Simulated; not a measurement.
# Zr2In2Au4, a composed functional: a self-consistent calculation at fixed positions

Program: an electronic-structure code (development build), plane waves with its own PAW datasets. The cell is a known structure type with other elements put in, at an estimated volume, with no exact symmetry. It was generated, and needn't be a real material.

## Input

Lengths are in Å, energies in eV and positions fractional. Keys for the starting density, mixing and convergence are left out.

```yaml
crystal:
  lattice:
    - [-6.75009505, 3.34883486, 3.42916684]
    - [3.33747863, -0.00448019, 3.35850924]
    - [3.3654591, 3.36211564, -0.03245965]
  atoms:
    - { symbol: Zr, position: [0.261496, 0.737059, 0.760875] }
    - { symbol: Zr, position: [0.76518, 0.272658, 0.24988] }
    - { symbol: In, position: [0.995114, 0.053244, 0.976437] }
    - { symbol: In, position: [0.481885, 0.445027, 0.518416] }
    - { symbol: Au, position: [0.120067, 0.360586, 0.382677] }
    - { symbol: Au, position: [0.63806, 0.876849, 0.886067] }
    - { symbol: Au, position: [0.391302, 0.119774, 0.148766] }
    - { symbol: Au, position: [0.8754, 0.585394, 0.681478] }
kpoints:
  mp_grid: { grid: [3, 5, 5], shift: [0.0, 0.0, 0.5] }
magnetization:
  spin_polarized: false
scf:
  occupations: { method: fermi_dirac }
  lower_state_search: "off"
hamiltonian:
  pseudopotentials: { kind: paw }
  xc: { exchange: r2scan, correlation: pbe }
basis:
  ecutwfc: 500
```

## Result

- Free energy: -72262.0941 eV per cell, -9032.7618 eV per atom (its zero depends on the PAW datasets)
- Energy extrapolated to zero smearing: -72262.0531 eV per cell
- Valence electrons: 126
- k-points at the start of the run: 38
- Spin: not polarised

Electrons near each atom are the smooth valence density's integral over a sphere (radii in Å: Zr 1.40, In 1.40, Au 1.40). The spheres may overlap, only waves up to 11 Å⁻¹ are summed, and the values aren't ionic charges.

| Atom | Electrons |
|---|---|
| Zr 1 | 9.91 |
| Zr 2 | 10.00 |
| In 3 | 11.63 |
| In 4 | 11.57 |
| Au 5 | 18.05 |
| Au 6 | 18.01 |
| Au 7 | 18.03 |
| Au 8 | 18.08 |

Long-wave Fourier components of the smooth valence density, as its integral over the cell times exp(-iG·r), in electrons:

| h k l | d, Å | Re | Im |
|---|---|---|---|
| 1 0 0 | 7.806 | 0.57 | 1.67 |
| 0 0 1 | 4.066 | 3.28 | 3.72 |
| 0 1 0 | 4.063 | -2.52 | -9.72 |
| 1 -1 -1 | 4.041 | -0.07 | 2.22 |
| 1 0 -1 | 3.917 | 7.53 | 2.66 |
| 2 0 0 | 3.903 | 4.68 | 5.11 |
| 1 -1 0 | 3.874 | -1.11 | 2.48 |
| 0 1 1 | 3.867 | 0.32 | 1.47 |
| 1 1 0 | 3.384 | -22.6 | -2.98 |
| 2 -1 -1 | 3.363 | -21.9 | 1.28 |
| 1 0 1 | 3.360 | -20.6 | 9.81 |
| 2 0 -1 | 3.120 | 0.85 | 2.46 |
| 1 1 1 | 3.081 | -1.54 | -0.79 |
| 2 -1 0 | 3.078 | -0.62 | 4.77 |

This state isn't known to be the ground state.
